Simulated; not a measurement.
# Pb2Ni4Al2, PBE0: a self-consistent calculation at fixed positions

Program: an electronic-structure code (development build), plane waves with its own PAW datasets. The cell is a known structure type with other elements put in, then strained and with its atoms displaced. It was generated, and needn't be a real material.

## Input

Lengths are in Å, energies in eV and positions fractional. Keys for the starting density, mixing and convergence are left out.

```yaml
crystal:
  lattice:
    - [-0.004101, -0.025135, 5.634075]
    - [3.627285, -3.652574, 2.830558]
    - [3.606643, 3.627831, -2.835829]
  atoms:
    - { symbol: Pb, position: [0.244272, 0.003844, 0.992581] }
    - { symbol: Pb, position: [0.753812, 0.998934, 0.999576] }
    - { symbol: Ni, position: [0.659031, 0.504457, 0.837717] }
    - { symbol: Ni, position: [0.166425, 0.172692, 0.510589] }
    - { symbol: Ni, position: [0.331989, 0.496257, 0.164071] }
    - { symbol: Ni, position: [0.843248, 0.833312, 0.510299] }
    - { symbol: Al, position: [0.744484, 0.506792, 0.493293] }
    - { symbol: Al, position: [0.247777, 0.503548, 0.495106] }
kpoints:
  mp_grid: { grid: [3, 2, 2], shift: [0, 0, 0] }
magnetization:
  spin_polarized: false
scf:
  occupations: { method: fermi_dirac }
hamiltonian:
  pseudopotentials: { kind: paw }
  xc: pbe0
basis:
  ecutwfc: 420
```

## Result

The hybrid ran on the mesh above. Its free energy and density were then corrected to a 4×4×4 mesh, by adding the change that a PBE run showed between the two meshes.

- Free energy: -48237.3241 eV per cell, -6029.6655 eV per atom (its zero depends on the PAW datasets)
- Valence electrons: 106
- k-points at the start of the run: 8
- Spin: not polarised

Electrons near each atom are the smooth valence density's integral over a sphere (radii in Å: Pb 1.40, Ni 1.38, Al 1.40). The spheres may overlap, only waves up to 11 Å⁻¹ are summed, and the values aren't ionic charges.

| Atom | Electrons |
|---|---|
| Pb 1 | 12.07 |
| Pb 2 | 12.07 |
| Ni 3 | 17.56 |
| Ni 4 | 17.59 |
| Ni 5 | 17.62 |
| Ni 6 | 17.61 |
| Al 7 | 2.58 |
| Al 8 | 2.65 |

Long-wave Fourier components of the smooth valence density, as its integral over the cell times exp(-iG·r), in electrons:

| h k l | d, Å | Re | Im |
|---|---|---|---|
| 0 1 0 | 5.140 | 1.55 | -0.30 |
| 0 0 1 | 5.105 | 2.72 | 2.44 |
| 1 1 -1 | 4.469 | -0.08 | -0.23 |
| 1 0 -1 | 4.448 | -1.86 | -0.10 |
| 1 1 0 | 4.442 | 0.52 | 1.18 |
| 1 0 0 | 4.431 | 0.90 | -0.97 |
| 0 1 -1 | 3.627 | -9.19 | -1.44 |
| 0 1 1 | 3.617 | -10.4 | 1.61 |
| 1 2 -1 | 2.825 | 39.8 | 0.36 |
| 2 1 -1 | 2.817 | 38.3 | 1.54 |
| 1 2 0 | 2.816 | -39.1 | 1.49 |
| 1 1 -2 | 2.815 | -39.9 | -2.06 |
| 1 -1 -1 | 2.809 | -37.8 | -1.86 |
| 1 0 -2 | 2.807 | 40.3 | 2.50 |

This state isn't known to be the ground state.
